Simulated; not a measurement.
# O2Na2H2, PBE: a self-consistent calculation at fixed positions

Program: an electronic-structure code (development build), plane waves with its own PAW datasets. The cell matches entry 8104275 of the Crystallography Open Database, at 1.014 times its volume per atom.

## Input

Lengths are in Å, energies in eV and positions fractional. Keys for the starting density, mixing and convergence are left out.

```yaml
crystal:
  lattice:
    - [3.44959526, 0.0, 0.0]
    - [0.0, 3.44356801, 0.0]
    - [-2.0677983, 0.0, 5.73411333]
  atoms:
    - { symbol: O, position: [0.164, 0.25, 0.227], spin: 0.1667 }
    - { symbol: O, position: [0.836, 0.75, 0.773], spin: 0.1667 }
    - { symbol: Na, position: [0.32, 0.25, 0.829], spin: 0.1667 }
    - { symbol: Na, position: [0.68, 0.75, 0.171], spin: 0.1667 }
    - { symbol: H, position: [0.054, 0.25, 0.386], spin: 0.1667 }
    - { symbol: H, position: [0.946, 0.75, 0.614], spin: 0.1667 }
kpoints:
  mp_grid: { grid: [6, 5, 3], shift: [0.5, 0.0, 0.0] }
magnetization:
  spin_polarized: true
scf:
  occupations: { method: fermi_dirac, width: 0.0295 }
hamiltonian:
  pseudopotentials: { kind: paw }
  xc: pbe
basis:
  ecutwfc: 420
total_charge: 1.0
```

## Result

- Free energy: -4141.5121 eV per cell, -690.2520 eV per atom (its zero depends on the PAW datasets)
- Energy extrapolated to zero smearing: -4141.5056 eV per cell
- Valence electrons: 31
- k-points at the start of the run: 27
- Spin: collinear
- Total spin moment of the cell: about 1.0 μB

Electrons near each atom are the smooth valence density's integral over a sphere (radii in Å: O 0.95, Na 1.40, H 0.66). The spheres may overlap, only waves up to 11 Å⁻¹ are summed, and the values aren't ionic charges. The spin moments are the program's own, from other spheres that don't overlap.

| Atom | Electrons | Spin moment, μB |
|---|---|---|
| O 1 | 5.46 | 0.24 |
| O 2 | 5.46 | 0.24 |
| Na 3 | 8.28 | 0.00 |
| Na 4 | 8.28 | 0.00 |
| H 5 | 0.70 | -0.01 |
| H 6 | 0.70 | -0.01 |

Long-wave Fourier components of the smooth valence density, as its integral over the cell times exp(-iG·r), in electrons:

| h k l | d, Å | Re | Im |
|---|---|---|---|
| 0 0 1 | 5.734 | 8.09 | 0.00 |
| 1 0 -1 | 3.354 | -5.49 | 0.00 |
| 1 0 0 | 3.245 | -0.07 | 0.00 |
| 0 1 1 | 2.952 | 2.33 | 0.00 |
| 0 1 -1 | 2.952 | -2.33 | 0.00 |
| 0 0 2 | 2.867 | -15.4 | 0.00 |
| 1 0 -2 | 2.638 | -8.91 | 0.00 |
| 1 0 1 | 2.486 | 0.78 | 0.00 |
| 1 1 -1 | 2.402 | 2.87 | 0.00 |
| 1 -1 -1 | 2.402 | -2.87 | 0.00 |
| 1 1 0 | 2.362 | -17.1 | 0.00 |
| 1 -1 0 | 2.362 | 17.1 | 0.00 |
| 0 1 2 | 2.203 | 8.42 | 0.00 |
| 0 1 -2 | 2.203 | -8.42 | 0.00 |

This state isn't known to be the ground state.
